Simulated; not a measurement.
# Cu3CdYb2, r2SCAN: a self-consistent calculation at fixed positions

Program: an electronic-structure code (development build), plane waves with its own PAW datasets. The cell is a crystal's, with a point defect. It was generated, and needn't be a real material.

## Input

Lengths are in Å, energies in eV and positions fractional. Keys for the starting density, mixing and convergence are left out.

```yaml
crystal:
  lattice:
    - [-2.045355, 3.526109, 3.913559]
    - [4.404475, 0.130005, 0.060852]
    - [2.254376, 3.61678, -3.876818]
  atoms:
    - { symbol: Cu, position: [0.219331, 0.13885, 0.894524] }
    - { symbol: Cu, position: [0.61038, 0.144325, 0.289829] }
    - { symbol: Cu, position: [0.776622, 0.841285, 0.12307] }
    - { symbol: Cd, position: [0.383191, 0.847769, 0.715711] }
    - { symbol: Yb, position: [0.778753, 0.562451, 0.714161] }
    - { symbol: Yb, position: [0.199347, 0.454164, 0.272332] }
kpoints:
  mp_grid: { grid: [4, 5, 4], shift: [0.0, 0.5, 0.0] }
magnetization:
  spin_polarized: false
scf:
  occupations: { method: fermi_dirac, width: 0.0466 }
  lower_state_search: standard
hamiltonian:
  pseudopotentials: { kind: paw }
  xc: r2scan
basis:
  ecutwfc: 500
```

## Result

- Free energy: -55774.3630 eV per cell, -9295.7272 eV per atom (its zero depends on the PAW datasets)
- Energy extrapolated to zero smearing: -55774.3482 eV per cell
- Valence electrons: 125
- k-points at the start of the run: 42
- Spin: not polarised

Electrons near each atom are the smooth valence density's integral over a sphere (radii in Å: Cu 1.40, Cd 1.40, Yb 1.40). The spheres may overlap, only waves up to 11 Å⁻¹ are summed, and the values aren't ionic charges.

| Atom | Electrons |
|---|---|
| Cu 1 | 18.49 |
| Cu 2 | 18.46 |
| Cu 3 | 18.42 |
| Cd 4 | 18.99 |
| Yb 5 | 22.01 |
| Yb 6 | 22.00 |

Long-wave Fourier components of the smooth valence density, as its integral over the cell times exp(-iG·r), in electrons:

| h k l | d, Å | Re | Im |
|---|---|---|---|
| 1 0 0 | 5.303 | -9.81 | 0.23 |
| 0 0 1 | 5.255 | 10.5 | -1.60 |
| 1 0 -1 | 3.924 | 2.91 | -1.24 |
| 0 1 0 | 3.881 | 2.86 | 3.09 |
| 0 1 1 | 3.845 | -3.47 | -0.15 |
| 1 -1 -1 | 3.793 | -10.7 | -3.20 |
| 1 -1 0 | 3.649 | 1.43 | -1.02 |
| 1 0 1 | 3.567 | 13.7 | -4.56 |
| 1 1 0 | 2.786 | -34.7 | -0.34 |
| 1 -1 -2 | 2.709 | 19.9 | 1.27 |
| 1 1 1 | 2.703 | 52.3 | 1.92 |
| 0 1 -1 | 2.696 | 29.8 | 0.08 |
| 0 1 2 | 2.660 | 50.0 | 1.31 |
| 2 0 0 | 2.651 | -48.3 | -5.60 |

This state isn't known to be the ground state.
